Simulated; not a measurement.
# Cs4F8O2Te2, PBE: a self-consistent calculation at fixed positions

Program: an electronic-structure code (development build), plane waves with its own PAW datasets. The cell is strained, with displaced atoms. It was generated, and needn't be a real material.

## Input

Lengths are in Å, energies in eV and positions fractional. Keys for the starting density, mixing and convergence are left out.

```yaml
crystal:
  lattice:
    - [6.85908, -0.014564, 0.000561]
    - [3.445465, -7.46635, 0.016971]
    - [-0.000601, 0.01635, -7.362476]
  atoms:
    - { symbol: Cs, position: [0.56866, 0.870179, 0.754771] }
    - { symbol: Cs, position: [0.434701, 0.130301, 0.251717] }
    - { symbol: F, position: [0.114822, 0.219593, 0.946036] }
    - { symbol: F, position: [0.886351, 0.780548, 0.444293] }
    - { symbol: F, position: [0.325763, 0.785501, 0.052469] }
    - { symbol: F, position: [0.674953, 0.214759, 0.555372] }
    - { symbol: F, position: [0.887829, 0.782015, 0.054419] }
    - { symbol: F, position: [0.117308, 0.214399, 0.552557] }
    - { symbol: F, position: [0.663335, 0.216357, 0.95001] }
    - { symbol: F, position: [0.330689, 0.777028, 0.447318] }
    - { symbol: Cs, position: [0.247767, 0.511364, 0.751791] }
    - { symbol: Cs, position: [0.759508, 0.483438, 0.252022] }
    - { symbol: O, position: [0.772165, 0.452884, 0.753528] }
    - { symbol: O, position: [0.230794, 0.547084, 0.247766] }
    - { symbol: Te, position: [0.893402, 0.209727, 0.747956] }
    - { symbol: Te, position: [0.106734, 0.786458, 0.251959] }
kpoints:
  mp_grid: { grid: [3, 3, 3], shift: [0.5, 0.0, 0.5] }
magnetization:
  spin_polarized: false
scf:
  occupations: { method: fermi_dirac }
  lower_state_search: "off"
hamiltonian:
  pseudopotentials: { kind: paw }
  xc: pbe
basis:
  ecutwfc: 420
```

## Result

- Free energy: -44254.3235 eV per cell, -2765.8952 eV per atom (its zero depends on the PAW datasets)
- Energy extrapolated to zero smearing: -44254.3235 eV per cell
- Valence electrons: 136
- k-points at the start of the run: 14
- Spin: not polarised

Electrons near each atom are the smooth valence density's integral over a sphere (radii in Å: Cs 1.40, F 0.96, O 0.95, Te 1.40). The spheres may overlap, only waves up to 11 Å⁻¹ are summed, and the values aren't ionic charges.

| Atom | Electrons |
|---|---|
| Cs 1 | 6.69 |
| Cs 2 | 6.69 |
| F 3 | 6.68 |
| F 4 | 6.69 |
| F 5 | 6.69 |
| F 6 | 6.70 |
| F 7 | 6.69 |
| F 8 | 6.68 |
| F 9 | 6.68 |
| F 10 | 6.69 |
| Cs 11 | 6.68 |
| Cs 12 | 6.68 |
| O 13 | 5.69 |
| O 14 | 5.73 |
| Te 15 | 14.42 |
| Te 16 | 14.54 |

Long-wave Fourier components of the smooth valence density, as its integral over the cell times exp(-iG·r), in electrons:

| h k l | d, Å | Re | Im |
|---|---|---|---|
| 0 1 0 | 7.459 | 2.01 | -0.08 |
| 0 0 1 | 7.362 | 0.11 | -0.15 |
| 1 1 0 | 6.242 | 18.7 | 0.80 |
| 1 0 0 | 6.222 | 18.3 | -0.24 |
| 0 1 -1 | 5.252 | -35.1 | -0.40 |
| 0 1 1 | 5.228 | 35.0 | 0.37 |
| 1 1 -1 | 4.766 | -21.7 | 0.36 |
| 1 1 1 | 4.756 | 20.5 | 0.41 |
| 1 0 1 | 4.756 | -21.7 | -0.50 |
| 1 0 -1 | 4.748 | 20.7 | 0.14 |
| 1 2 0 | 4.034 | -22.2 | 0.41 |
| 1 -1 0 | 4.018 | -21.7 | -0.03 |
| 0 2 0 | 3.729 | -46.6 | -0.85 |
| 0 0 2 | 3.681 | -10.4 | 0.49 |

This state isn't known to be the ground state.
